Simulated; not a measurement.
# Nd4Sb4Au4, a composed functional: a self-consistent calculation at fixed positions

Program: an electronic-structure code (development build), plane waves with its own PAW datasets. The cell matches entry 4123310 of the Crystallography Open Database, at 0.975 times its volume per atom.

## Input

Lengths are in Å, energies in eV and positions fractional. Keys for the starting density, mixing and convergence are left out.

```yaml
crystal:
  lattice:
    - [2.270495, 3.932619, 0.0]
    - [-4.541, 0.0, 0.0]
    - [0.0, 0.0, 16.337111]
  atoms:
    - { symbol: Nd, position: [0.0, 0.0, 0.0] }
    - { symbol: Nd, position: [0.0, 0.0, 0.5] }
    - { symbol: Sb, position: [0.66667, 0.33334, 0.10958] }
    - { symbol: Sb, position: [0.33333, 0.66666, 0.60958] }
    - { symbol: Sb, position: [0.66667, 0.33334, 0.39042] }
    - { symbol: Sb, position: [0.33333, 0.66666, 0.89042] }
    - { symbol: Au, position: [0.66667, 0.33334, 0.65955] }
    - { symbol: Au, position: [0.33333, 0.66666, 0.15955] }
    - { symbol: Au, position: [0.66667, 0.33334, 0.84045] }
    - { symbol: Au, position: [0.33333, 0.66666, 0.34045] }
    - { symbol: Nd, position: [0.0, 0.0, 0.25] }
    - { symbol: Nd, position: [0.0, 0.0, 0.75] }
kpoints:
  mp_grid: { grid: [5, 5, 2], shift: [0.0, 0.0, 0.5] }
magnetization:
  spin_polarized: false
scf:
  occupations: { method: fermi_dirac }
  lower_state_search: "off"
hamiltonian:
  pseudopotentials: { kind: paw }
  xc: { exchange: { rpbe: 0.46, rpw86: 0.54 }, correlation: pbesol }
basis:
  ecutwfc: 420
```

## Result

- Free energy: -108480.5914 eV per cell, -9040.0493 eV per atom (its zero depends on the PAW datasets)
- Energy extrapolated to zero smearing: -108479.4480 eV per cell
- Valence electrons: 192
- k-points at the start of the run: 5
- Spin: not polarised

Electrons near each atom are the smooth valence density's integral over a sphere (radii in Å: Nd 1.40, Sb 1.40, Au 1.40). The spheres may overlap, only waves up to 11 Å⁻¹ are summed, and the values aren't ionic charges.

| Atom | Electrons |
|---|---|
| Nd 1 | 11.56 |
| Nd 2 | 11.56 |
| Sb 3 | 13.31 |
| Sb 4 | 13.31 |
| Sb 5 | 13.31 |
| Sb 6 | 13.31 |
| Au 7 | 18.02 |
| Au 8 | 18.02 |
| Au 9 | 18.02 |
| Au 10 | 18.02 |
| Nd 11 | 11.59 |
| Nd 12 | 11.59 |

Long-wave Fourier components of the smooth valence density, as its integral over the cell times exp(-iG·r), in electrons:

| h k l | d, Å | Re | Im |
|---|---|---|---|
| 0 0 2 | 8.169 | -19.2 | 0.00 |
| 0 0 4 | 4.084 | -42.1 | 0.00 |
| 1 -1 0 | 3.933 | -15.4 | 0.00 |
| 0 1 0 | 3.933 | -15.4 | 0.00 |
| 1 0 0 | 3.933 | -15.4 | 0.00 |
| 1 -1 1 | 3.823 | 17.5 | 0.00 |
| 1 -1 -1 | 3.823 | -17.5 | 0.00 |
| 0 1 1 | 3.823 | 17.5 | 0.00 |
| 0 1 -1 | 3.823 | -17.5 | 0.00 |
| 1 0 1 | 3.823 | -17.5 | 0.00 |
| 1 0 -1 | 3.823 | 17.5 | 0.00 |
| 1 -1 2 | 3.543 | 7.25 | 0.00 |
| 1 -1 -2 | 3.543 | 7.25 | 0.00 |
| 0 1 2 | 3.543 | 7.25 | 0.00 |

This state isn't known to be the ground state.
